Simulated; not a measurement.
# Ag2S4Al2, PBE: a self-consistent calculation at fixed positions

Program: an electronic-structure code (development build), plane waves with its own PAW datasets. The cell is a crystal's, with a point defect. It was generated, and needn't be a real material.

## Input

Lengths are in Å, energies in eV and positions fractional. Keys for the starting density, mixing and convergence are left out.

```yaml
crystal:
  lattice:
    - [0.02823, 5.755949, -0.01272]
    - [5.61093, 0.02823, -0.042872]
    - [2.858199, 2.903547, -5.331962]
  atoms:
    - { symbol: Ag, position: [0.02987, 0.97667, 0.990286] }
    - { symbol: Ag, position: [0.775133, 0.261987, 0.481283] }
    - { symbol: S, position: [0.502557, 0.468371, 0.981425] }
    - { symbol: Al, position: [0.209915, 0.709026, 0.508804] }
    - { symbol: S, position: [0.355288, 0.435104, 0.745286] }
    - { symbol: Al, position: [0.610741, 0.160215, 0.227731] }
    - { symbol: S, position: [0.888643, 0.826032, 0.738743] }
    - { symbol: S, position: [0.218752, 0.604928, 0.256586] }
kpoints:
  mp_grid: { grid: [4, 4, 4], shift: [0.0, 0.0, 0.0] }
magnetization:
  spin_polarized: false
scf:
  occupations: { method: fermi_dirac }
  lower_state_search: "off"
hamiltonian:
  pseudopotentials: { kind: paw }
  xc: pbe
basis:
  ecutwfc: 420
```

## Result

- Free energy: -19862.1268 eV per cell, -2482.7659 eV per atom (its zero depends on the PAW datasets)
- Energy extrapolated to zero smearing: -19862.0410 eV per cell
- Valence electrons: 68
- k-points at the start of the run: 36
- Spin: not polarised

Electrons near each atom are the smooth valence density's integral over a sphere (radii in Å: Ag 1.40, S 1.32, Al 1.40). The spheres may overlap, only waves up to 11 Å⁻¹ are summed, and the values aren't ionic charges.

| Atom | Electrons |
|---|---|
| Ag 1 | 17.97 |
| Ag 2 | 18.00 |
| S 3 | 5.54 |
| Al 4 | 2.96 |
| S 5 | 5.48 |
| Al 6 | 2.23 |
| S 7 | 5.40 |
| S 8 | 5.55 |

Long-wave Fourier components of the smooth valence density, as the integral over the cell of the density times exp(-iG·r), in electrons:

| h k l | d, Å | Re | Im |
|---|---|---|---|
| 0 0 1 | 5.304 | 2.37 | 2.46 |
| 1 0 1 | 5.068 | 7.68 | -15.8 |
| 1 0 0 | 5.050 | 14.8 | 7.49 |
| 0 1 1 | 4.990 | 10.7 | 16.6 |
| 0 1 0 | 4.929 | 5.46 | -9.46 |
| 1 1 1 | 4.037 | -0.30 | 0.45 |
| 1 -1 0 | 3.998 | 4.51 | -1.95 |
| 1 1 2 | 3.234 | 28.7 | -6.23 |
| 1 -1 -1 | 3.204 | 26.7 | -16.7 |
| 1 1 0 | 3.192 | 30.7 | 6.04 |
| 1 -1 1 | 3.181 | 30.3 | 4.41 |
| 1 0 2 | 3.018 | 9.07 | 13.5 |
| 0 1 2 | 3.012 | 14.9 | -12.6 |
| 1 0 -1 | 3.007 | 7.84 | -14.6 |

This state isn't known to be the ground state.
